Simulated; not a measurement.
# SbCo2Li3Tl6, PBE: a self-consistent calculation at fixed positions

Program: an electronic-structure code (development build), plane waves with its own PAW datasets. The cell is a known structure type with other elements put in, at an estimated volume. It was generated, and needn't be a real material.

## Input

Lengths are in Å, energies in eV and positions fractional. Keys for the starting density, mixing and convergence are left out.

```yaml
crystal:
  lattice:
    - [3.22195345, 5.56611841, 0.0]
    - [3.22195345, -5.56611841, 0.0]
    - [2.18077576, 0.0, -6.33868889]
  atoms:
    - { symbol: Sb, position: [0.0, 0.0, 0.0] }
    - { symbol: Co, position: [0.6664, 0.3336, 0.0], spin: 3.0 }
    - { symbol: Co, position: [0.3336, 0.6664, 0.0], spin: 3.0 }
    - { symbol: Li, position: [0.5, 0.5, 0.5] }
    - { symbol: Li, position: [0.8328, 0.1672, 0.5] }
    - { symbol: Li, position: [0.1672, 0.8328, 0.5] }
    - { symbol: Tl, position: [0.6316, 0.943, 0.2094] }
    - { symbol: Tl, position: [0.057, 0.3684, 0.7906] }
    - { symbol: Tl, position: [0.3684, 0.057, 0.7906] }
    - { symbol: Tl, position: [0.943, 0.6316, 0.2094] }
    - { symbol: Tl, position: [0.7579, 0.7579, 0.8039] }
    - { symbol: Tl, position: [0.2421, 0.2421, 0.1961] }
kpoints:
  mp_grid: { grid: [4, 4, 3], shift: [0.5, 0.5, 0.5] }
magnetization:
  spin_polarized: true
scf:
  occupations: { method: fermi_dirac }
hamiltonian:
  pseudopotentials: { kind: paw }
  xc: pbe
basis:
  ecutwfc: 420
```

## Result

- Free energy: -86000.4664 eV per cell, -7166.7055 eV per atom (its zero depends on the PAW datasets)
- Energy extrapolated to zero smearing: -86000.3175 eV per cell
- Valence electrons: 136
- k-points at the start of the run: 16
- Spin: collinear
- Total spin moment of the cell: about 1.6 μB

Electrons near each atom are the smooth valence density's integral over a sphere (radii in Å: Sb 1.40, Co 1.39, Li 1.40, Tl 1.40). The spheres may overlap, only waves up to 11 Å⁻¹ are summed, and the values aren't ionic charges. The spin moments are the program's own, from other spheres that don't overlap.

| Atom | Electrons | Spin moment, μB |
|---|---|---|
| Sb 1 | 14.60 | 0.01 |
| Co 2 | 16.79 | 0.80 |
| Co 3 | 16.79 | 0.80 |
| Li 4 | 2.66 | 0.00 |
| Li 5 | 2.71 | 0.00 |
| Li 6 | 2.71 | 0.00 |
| Tl 7 | 11.70 | 0.00 |
| Tl 8 | 11.70 | 0.00 |
| Tl 9 | 11.70 | 0.00 |
| Tl 10 | 11.70 | 0.00 |
| Tl 11 | 11.74 | 0.00 |
| Tl 12 | 11.74 | 0.00 |

Long-wave Fourier components of the smooth valence density, as its integral over the cell times exp(-iG·r), in electrons:

| h k l | d, Å | Re | Im |
|---|---|---|---|
| 0 0 1 | 6.339 | 55.4 | 0.00 |
| 1 -1 0 | 5.566 | 2.29 | 0.00 |
| 0 1 0 | 5.345 | 3.32 | 0.00 |
| 1 0 0 | 5.345 | 3.32 | 0.00 |
| 0 1 1 | 4.820 | 0.56 | 0.00 |
| 1 0 1 | 4.820 | 0.56 | 0.00 |
| 1 -1 1 | 4.183 | -0.68 | 0.00 |
| 1 -1 -1 | 4.183 | -0.68 | 0.00 |
| 0 1 -1 | 3.610 | -4.06 | 0.00 |
| 1 0 -1 | 3.610 | -4.06 | 0.00 |
| 1 1 1 | 3.179 | 29.8 | 0.00 |
| 0 0 2 | 3.169 | 4.00 | 0.00 |
| 1 -2 0 | 3.169 | 23.8 | 0.00 |
| 2 -1 0 | 3.169 | 23.8 | 0.00 |

This state isn't known to be the ground state.
